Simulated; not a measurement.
# Ba2Mg4Li4Si4, r2SCAN: a self-consistent calculation at fixed positions

Program: an electronic-structure code (development build), plane waves with its own PAW datasets. The cell is a slab in vacuum. It was generated, and needn't be a real material.

## Input

Lengths are in Å, energies in eV and positions fractional. Keys for the starting density, mixing and convergence are left out.

```yaml
crystal:
  lattice:
    - [4.574942, 0.0, 0.0]
    - [2.405261, 8.840629, 0.0]
    - [0.0, 0.0, 24.48241386]
  atoms:
    - { symbol: Ba, position: [0.619024, 0.960744, 0.44226067] }
    - { symbol: Ba, position: [0.134607, 0.893881, 0.59558302] }
    - { symbol: Mg, position: [0.868209, 0.566714, 0.42931689] }
    - { symbol: Mg, position: [0.428158, 0.516992, 0.57390502] }
    - { symbol: Mg, position: [0.458659, 0.360727, 0.46144383] }
    - { symbol: Mg, position: [0.959364, 0.290064, 0.64025561] }
    - { symbol: Li, position: [0.538837, 0.218413, 0.34718799] }
    - { symbol: Li, position: [0.045218, 0.23842, 0.49196903] }
    - { symbol: Li, position: [0.285615, 0.704289, 0.36853472] }
    - { symbol: Li, position: [0.860436, 0.635837, 0.53048754] }
    - { symbol: Si, position: [0.033425, 0.261801, 0.416058] }
    - { symbol: Si, position: [0.52689, 0.139507, 0.57115579] }
    - { symbol: Si, position: [0.348281, 0.692723, 0.48017122] }
    - { symbol: Si, position: [0.902304, 0.573351, 0.65281201] }
kpoints:
  mp_grid: { grid: [4, 2, 1], shift: [0.5, 0.5, 0.0] }
magnetization:
  spin_polarized: false
scf:
  occupations: { method: methfessel_paxton, width: 0.0267 }
  lower_state_search: "off"
hamiltonian:
  pseudopotentials: { kind: paw }
  xc: r2scan
efield:
  axis: 3
  dipole_correction: true
  amplitude: -0.211
basis:
  ecutwfc: 500
```

## Result

- Free energy: -23008.3217 eV per cell, -1643.4516 eV per atom (its zero depends on the PAW datasets)
- Energy extrapolated to zero smearing: -23008.3213 eV per cell
- Valence electrons: 88
- k-points at the start of the run: 4
- Spin: not polarised

Electrons near each atom are the smooth valence density's integral over a sphere (radii in Å: Ba 1.40, Mg 1.40, Li 1.40, Si 1.40). The spheres may overlap, only waves up to 11 Å⁻¹ are summed, and the values aren't ionic charges.

| Atom | Electrons |
|---|---|
| Ba 1 | 7.38 |
| Ba 2 | 7.37 |
| Mg 3 | 8.96 |
| Mg 4 | 8.84 |
| Mg 5 | 8.97 |
| Mg 6 | 8.77 |
| Li 7 | 2.36 |
| Li 8 | 3.25 |
| Li 9 | 2.41 |
| Li 10 | 2.80 |
| Si 11 | 3.36 |
| Si 12 | 2.98 |
| Si 13 | 3.25 |
| Si 14 | 2.90 |

Long-wave Fourier components of the smooth valence density, as its integral over the cell times exp(-iG·r), in electrons:

| h k l | d, Å | Re | Im |
|---|---|---|---|
| 0 0 1 | 24.482 | -73.7 | 5.91 |
| 0 0 2 | 12.241 | 39.9 | -5.26 |
| 0 1 0 | 8.841 | -15.8 | -6.19 |
| 0 1 1 | 8.315 | 15.3 | 2.41 |
| 0 1 -1 | 8.315 | 11.4 | 5.66 |
| 0 0 3 | 8.161 | -5.70 | -2.77 |
| 0 1 2 | 7.167 | -9.54 | 1.24 |
| 0 1 -2 | 7.167 | -6.00 | 0.00 |
| 0 0 4 | 6.121 | -14.1 | 13.1 |
| 0 1 3 | 5.997 | 1.39 | -1.12 |
| 0 1 -3 | 5.997 | 4.03 | -6.23 |
| 0 1 4 | 5.032 | 5.96 | -2.93 |
| 0 1 -4 | 5.032 | -6.02 | 7.02 |
| 0 0 5 | 4.896 | 17.6 | -19.5 |

This state isn't known to be the ground state.
